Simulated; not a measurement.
# VO, a composed functional: a self-consistent calculation at fixed positions

Program: an electronic-structure code (development build), plane waves with its own PAW datasets. The cell is a known structure type with other elements put in, at an estimated volume. It was generated, and needn't be a real material.

## Input

Lengths are in Å, energies in eV and positions fractional. Keys for the starting density, mixing and convergence are left out.

```yaml
crystal:
  lattice:
    - [0.0, 2.217987, 2.217987]
    - [2.217987, 0.0, 2.217987]
    - [2.217987, 2.217987, 0.0]
  atoms:
    - { symbol: V, position: [0.0, 0.0, 0.0], spin: 2.0 }
    - { symbol: O, position: [0.5, 0.5, 0.5] }
kpoints:
  mp_grid: { grid: [4, 4, 4], shift: [0, 0, 0] }
magnetization:
  spin_polarized: true
scf:
  occupations: { method: fermi_dirac }
hamiltonian:
  pseudopotentials: { kind: paw }
  xc:
    exchange: hjs_pbesol
    correlation: pbesol
    exx: { coeff: 0.208, omega: 0.264 }
basis:
  ecutwfc: 420
```

## Result

The hybrid ran on the mesh above. Its free energy and density were then corrected to a 7×7×7 mesh, by adding the change that a PBEsol run showed between the two meshes.

- Free energy: -3454.4501 eV per cell, -1727.2250 eV per atom (its zero depends on the PAW datasets)
- Valence electrons: 19
- k-points at the start of the run: 8
- Spin: collinear
- Total spin moment of the cell: about 3.3 μB

Electrons near each atom are the smooth valence density's integral over a sphere (radii in Å: V 1.40, O 0.95). The spheres may overlap, only waves up to 11 Å⁻¹ are summed, and the values aren't ionic charges. The spin moments are the program's own, from other spheres that don't overlap.

| Atom | Electrons | Spin moment, μB |
|---|---|---|
| V 1 | 12.16 | 2.33 |
| O 2 | 5.72 | 0.07 |

Long-wave Fourier components of the smooth valence density, as its integral over the cell times exp(-iG·r), in electrons:

| h k l | d, Å | Re | Im |
|---|---|---|---|
| 0 0 1 | 2.561 | 3.47 | 0.00 |
| 0 1 0 | 2.561 | 3.47 | 0.00 |
| 1 0 0 | 2.561 | 3.47 | 0.00 |
| 1 1 1 | 2.561 | 3.47 | 0.00 |
| 0 1 1 | 2.218 | 9.98 | 0.00 |
| 1 0 1 | 2.218 | 9.98 | 0.00 |
| 1 1 0 | 2.218 | 9.98 | 0.00 |
| 0 1 -1 | 1.568 | 6.11 | 0.00 |
| 1 0 -1 | 1.568 | 6.11 | 0.00 |
| 1 1 2 | 1.568 | 6.11 | 0.00 |
| 1 2 1 | 1.568 | 6.11 | 0.00 |
| 1 -1 0 | 1.568 | 6.11 | 0.00 |
| 2 1 1 | 1.568 | 6.11 | 0.00 |
| 0 1 2 | 1.337 | 1.66 | 0.00 |

This state isn't known to be the ground state.
